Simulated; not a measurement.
# Ce4Br2N6C2, r2SCAN: a self-consistent calculation at fixed positions

Program: an electronic-structure code (development build), plane waves with its own PAW datasets. The cell is a known structure type with other elements put in, then strained and with its atoms displaced. It was generated, and needn't be a real material.

## Input

Lengths are in Å, energies in eV and positions fractional. Keys for the starting density, mixing and convergence are left out.

```yaml
crystal:
  lattice:
    - [6.84523, 4.692644, 0.027113]
    - [7.043838, -4.97074, 0.00856]
    - [-0.010537, -0.007673, -4.055896]
  atoms:
    - { symbol: Ce, position: [0.366298, 0.362812, 0.00615] }
    - { symbol: Ce, position: [0.644804, 0.631653, 0.993892] }
    - { symbol: Ce, position: [0.218572, 0.790541, 0.500569] }
    - { symbol: Ce, position: [0.782996, 0.216461, 0.504046] }
    - { symbol: Br, position: [0.123137, 0.123954, 0.999644] }
    - { symbol: Br, position: [0.884553, 0.874342, 0.01194] }
    - { symbol: "N", position: [0.344681, 0.654327, 0.991617] }
    - { symbol: "N", position: [0.660135, 0.339673, 0.996641] }
    - { symbol: "N", position: [0.494004, 0.161246, 0.494924] }
    - { symbol: "N", position: [0.496664, 0.847981, 0.495293] }
    - { symbol: "N", position: [0.149736, 0.495635, 0.488499] }
    - { symbol: "N", position: [0.843151, 0.500061, 0.503168] }
    - { symbol: C, position: [0.511339, 0.00457, 0.496717] }
    - { symbol: C, position: [0.996761, 0.503934, 0.512048] }
kpoints:
  mp_grid: { grid: [3, 3, 5], shift: [0.0, 0.5, 0.5] }
magnetization:
  spin_polarized: false
scf:
  occupations: { method: fermi_dirac, width: 0.1266 }
  lower_state_search: standard
hamiltonian:
  pseudopotentials: { kind: paw }
  xc: r2scan
basis:
  ecutwfc: 500
```

## Result

- Free energy: -34774.4643 eV per cell, -2483.8903 eV per atom (its zero depends on the PAW datasets)
- Energy extrapolated to zero smearing: -34773.8006 eV per cell
- Valence electrons: 100
- k-points at the start of the run: 23
- Spin: not polarised

Electrons near each atom are the smooth valence density's integral over a sphere (radii in Å: Ce 1.40, Br 1.40, N 1.02, C 1.06). The spheres may overlap, only waves up to 11 Å⁻¹ are summed, and the values aren't ionic charges.

| Atom | Electrons |
|---|---|
| Ce 1 | 9.27 |
| Ce 2 | 9.25 |
| Ce 3 | 9.29 |
| Ce 4 | 9.32 |
| Br 5 | 6.12 |
| Br 6 | 6.12 |
| N 7 | 4.81 |
| N 8 | 4.85 |
| N 9 | 5.17 |
| N 10 | 5.00 |
| N 11 | 5.27 |
| N 12 | 5.24 |
| C 13 | 4.45 |
| C 14 | 4.95 |

Long-wave Fourier components of the smooth valence density, as its integral over the cell times exp(-iG·r), in electrons:

| h k l | d, Å | Re | Im |
|---|---|---|---|
| 0 1 0 | 8.083 | -9.74 | -0.68 |
| 1 0 0 | 7.781 | -9.33 | 0.46 |
| 1 1 0 | 6.940 | 8.90 | -0.31 |
| 1 -1 0 | 4.829 | -8.00 | -1.56 |
| 1 2 0 | 4.240 | 12.6 | 0.19 |
| 2 1 0 | 4.108 | 10.9 | -0.57 |
| 0 0 1 | 4.056 | -4.61 | -0.13 |
| 0 2 0 | 4.041 | -6.53 | 0.49 |
| 2 0 0 | 3.890 | -6.51 | 0.43 |
| 0 1 1 | 3.625 | -6.29 | -0.41 |
| 0 1 -1 | 3.625 | -6.02 | 0.60 |
| 1 0 -1 | 3.606 | -5.04 | 0.06 |
| 1 0 1 | 3.587 | -5.97 | 0.10 |
| 1 1 -1 | 3.510 | 7.88 | -0.30 |

This state isn't known to be the ground state.
